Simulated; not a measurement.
# HB6, r2SCAN: a self-consistent calculation at fixed positions

Program: an electronic-structure code (development build), plane waves with its own PAW datasets. The cell is a known structure type with other elements put in, then strained and with its atoms displaced. It was generated, and needn't be a real material.

## Input

Lengths are in Å, energies in eV and positions fractional. Keys for the starting density, mixing and convergence are left out.

```yaml
crystal:
  lattice:
    - [3.656395, 0.002158, 0.00098]
    - [0.002158, 3.66059, -0.001805]
    - [0.00098, -0.001805, 3.656448]
  atoms:
    - { symbol: H, position: [0.061427, 0.015118, 0.008121] }
    - { symbol: B, position: [0.233496, 0.535467, 0.483535] }
    - { symbol: B, position: [0.519397, 0.245416, 0.507259] }
    - { symbol: B, position: [0.859524, 0.476669, 0.525234] }
    - { symbol: B, position: [0.527654, 0.762584, 0.47657] }
    - { symbol: B, position: [0.490193, 0.483898, 0.199155] }
    - { symbol: B, position: [0.485771, 0.457821, 0.821216] }
kpoints:
  mp_grid: { grid: [5, 5, 5], shift: [0.5, 0.5, 0.5] }
magnetization:
  spin_polarized: false
scf:
  occupations: { method: fermi_dirac, width: 0.0447 }
  lower_state_search: "off"
hamiltonian:
  pseudopotentials: { kind: paw }
  xc: r2scan
basis:
  ecutwfc: 500
```

## Result

- Free energy: -941.2251 eV per cell, -134.4607 eV per atom (its zero depends on the PAW datasets)
- Energy extrapolated to zero smearing: -941.2159 eV per cell
- Valence electrons: 19
- k-points at the start of the run: 63
- Spin: not polarised

Electrons near each atom are the smooth valence density's integral over a sphere (radii in Å: H 0.66, B 1.15). The spheres may overlap, only waves up to 11 Å⁻¹ are summed, and the values aren't ionic charges.

| Atom | Electrons |
|---|---|
| H 1 | 0.41 |
| B 2 | 5.16 |
| B 3 | 4.75 |
| B 4 | 4.11 |
| B 5 | 4.38 |
| B 6 | 4.89 |
| B 7 | 4.47 |

Long-wave Fourier components of the smooth valence density, as its integral over the cell times exp(-iG·r), in electrons:

| h k l | d, Å | Re | Im |
|---|---|---|---|
| 0 1 0 | 3.661 | -6.53 | -0.62 |
| 0 0 1 | 3.656 | -5.29 | -0.26 |
| 1 0 0 | 3.656 | -5.42 | -0.51 |
| 1 1 0 | 2.588 | 2.24 | 0.82 |
| 0 1 -1 | 2.588 | 1.44 | -0.38 |
| 1 0 1 | 2.586 | 0.69 | 0.09 |
| 0 1 1 | 2.586 | 2.35 | -0.20 |
| 1 -1 0 | 2.585 | 1.57 | 0.01 |
| 1 0 -1 | 2.585 | 1.13 | -0.47 |
| 1 1 -1 | 2.113 | 1.21 | -0.18 |
| 1 1 1 | 2.112 | 0.99 | -0.47 |
| 1 -1 1 | 2.112 | 2.09 | -0.65 |
| 1 -1 -1 | 2.110 | 1.24 | -0.22 |
| 0 2 0 | 1.830 | 1.09 | 0.23 |

This state isn't known to be the ground state.
